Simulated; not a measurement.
# Au2Ru2Se4, r2SCAN: a self-consistent calculation at fixed positions

Program: an electronic-structure code (development build), plane waves with its own PAW datasets. The cell is a known structure type with other elements put in, at an estimated volume. It was generated, and needn't be a real material.

## Input

Lengths are in Å, energies in eV and positions fractional. Keys for the starting density, mixing and convergence are left out.

```yaml
crystal:
  lattice:
    - [0.0, 5.63871152, 0.0]
    - [5.63871152, 0.0, 0.0]
    - [2.81935576, 2.81935576, -5.53224099]
  atoms:
    - { symbol: Au, position: [0.0, 0.0, 0.0] }
    - { symbol: Au, position: [0.75, 0.25, 0.5] }
    - { symbol: Ru, position: [0.5, 0.5, 0.0] }
    - { symbol: Ru, position: [0.25, 0.75, 0.5] }
    - { symbol: Se, position: [0.375, 0.37562, 0.75] }
    - { symbol: Se, position: [0.62438, 0.125, 0.25] }
    - { symbol: Se, position: [0.875, 0.87438, 0.75] }
    - { symbol: Se, position: [0.12562, 0.625, 0.25] }
kpoints:
  mp_grid: { grid: [4, 4, 3], shift: [0.5, 0.5, 0.0] }
magnetization:
  spin_polarized: false
scf:
  occupations: { method: fermi_dirac, width: 0.095 }
  lower_state_search: "off"
hamiltonian:
  pseudopotentials: { kind: paw }
  xc: r2scan
basis:
  ecutwfc: 500
```

## Result

- Free energy: -60019.3243 eV per cell, -7502.4155 eV per atom (its zero depends on the PAW datasets)
- Energy extrapolated to zero smearing: -60019.2420 eV per cell
- Valence electrons: 134
- k-points at the start of the run: 16
- Spin: not polarised

Electrons near each atom are the smooth valence density's integral over a sphere (radii in Å: Au 1.40, Ru 1.40, Se 1.40). The spheres may overlap, only waves up to 11 Å⁻¹ are summed, and the values aren't ionic charges.

| Atom | Electrons |
|---|---|
| Au 1 | 18.13 |
| Au 2 | 18.13 |
| Ru 3 | 15.15 |
| Ru 4 | 15.15 |
| Se 5 | 15.34 |
| Se 6 | 15.34 |
| Se 7 | 15.34 |
| Se 8 | 15.34 |

Long-wave Fourier components of the smooth valence density, as its integral over the cell times exp(-iG·r), in electrons:

| h k l | d, Å | Re | Im |
|---|---|---|---|
| 0 1 0 | 5.024 | 2.54 | -2.53 |
| 0 1 1 | 5.024 | 2.54 | 2.54 |
| 1 0 0 | 5.024 | 2.53 | 2.54 |
| 1 0 1 | 5.024 | 2.54 | -2.54 |
| 1 1 0 | 3.235 | 45.4 | 45.4 |
| 1 1 2 | 3.235 | 45.4 | -45.4 |
| 1 -1 1 | 3.235 | 45.4 | 45.4 |
| 1 -1 -1 | 3.235 | 45.4 | -45.4 |
| 0 1 2 | 3.087 | 2.20 | -2.20 |
| 0 1 -1 | 3.087 | 2.20 | 2.20 |
| 1 0 2 | 3.087 | 2.20 | 2.20 |
| 1 0 -1 | 3.087 | 2.20 | -2.20 |
| 0 2 1 | 2.819 | -1.26 | 0.00 |
| 2 0 1 | 2.819 | -1.26 | 0.00 |

This state isn't known to be the ground state.
